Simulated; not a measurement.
# W2Mg2, PBE with spin-orbit coupling: a self-consistent calculation at fixed positions

Program: an electronic-structure code (development build), plane waves with its own PAW datasets. The cell matches entry 9015083 of the Crystallography Open Database, at 0.982 times its volume per atom.

## Input

Lengths are in Å, energies in eV and positions fractional. Keys for the starting density, mixing and convergence are left out.

```yaml
crystal:
  lattice:
    - [4.651938, 0.0, 0.0]
    - [0.0, 5.626062, 0.0]
    - [0.02817, 0.0, 4.89042]
  atoms:
    - { symbol: W, position: [0.0, 0.182, 0.25] }
    - { symbol: W, position: [0.0, 0.818, 0.75] }
    - { symbol: Mg, position: [0.5, 0.68, 0.25] }
    - { symbol: Mg, position: [0.5, 0.32, 0.75] }
kpoints:
  mp_grid: { grid: [4, 3, 4], shift: [0.0, 0.5, 0.5] }
magnetization:
  noncollinear: true
  spin_orbit: true
scf:
  occupations: { method: gaussian, width: 0.0149 }
hamiltonian:
  pseudopotentials: { kind: paw_fr }
  xc: pbe
basis:
  ecutwfc: 420
```

## Result

- Free energy: -24657.1155 eV per cell, -6164.2789 eV per atom (its zero depends on the PAW datasets)
- Energy extrapolated to zero smearing: -24657.1149 eV per cell
- Valence electrons: 48
- k-points at the start of the run: 16
- Spin: spinor wavefunctions, with every site's spin moment under 0.01 μB

Electrons near each atom are the smooth valence density's integral over a sphere (radii in Å: W 1.40, Mg 1.40). The spheres may overlap, only waves up to 11 Å⁻¹ are summed, and the values aren't ionic charges.

| Atom | Electrons |
|---|---|
| W 1 | 11.75 |
| W 2 | 11.75 |
| Mg 3 | 8.65 |
| Mg 4 | 8.65 |

Long-wave Fourier components of the smooth valence density, as its integral over the cell times exp(-iG·r), in electrons:

| h k l | d, Å | Re | Im |
|---|---|---|---|
| 0 1 0 | 5.626 | 2.09 | 0.00 |
| 1 0 0 | 4.652 | 4.22 | 0.00 |
| 0 1 1 | 3.691 | -2.11 | 0.00 |
| 0 1 -1 | 3.691 | 2.11 | 0.00 |
| 1 1 0 | 3.585 | 13.7 | 0.00 |
| 1 -1 0 | 3.585 | 13.7 | 0.00 |
| 1 1 1 | 2.897 | -25.0 | 0.00 |
| 1 -1 1 | 2.897 | 25.0 | 0.00 |
| 1 1 -1 | 2.885 | 24.9 | 0.00 |
| 1 -1 -1 | 2.885 | -24.9 | 0.00 |
| 0 2 0 | 2.813 | -17.2 | 0.00 |
| 0 0 2 | 2.445 | -23.7 | 0.00 |
| 0 2 1 | 2.438 | -18.1 | 0.00 |
| 0 2 -1 | 2.438 | 18.1 | 0.00 |

A later search on this cell and these settings reached a state 37 meV per atom lower, so the state above isn't the ground state.
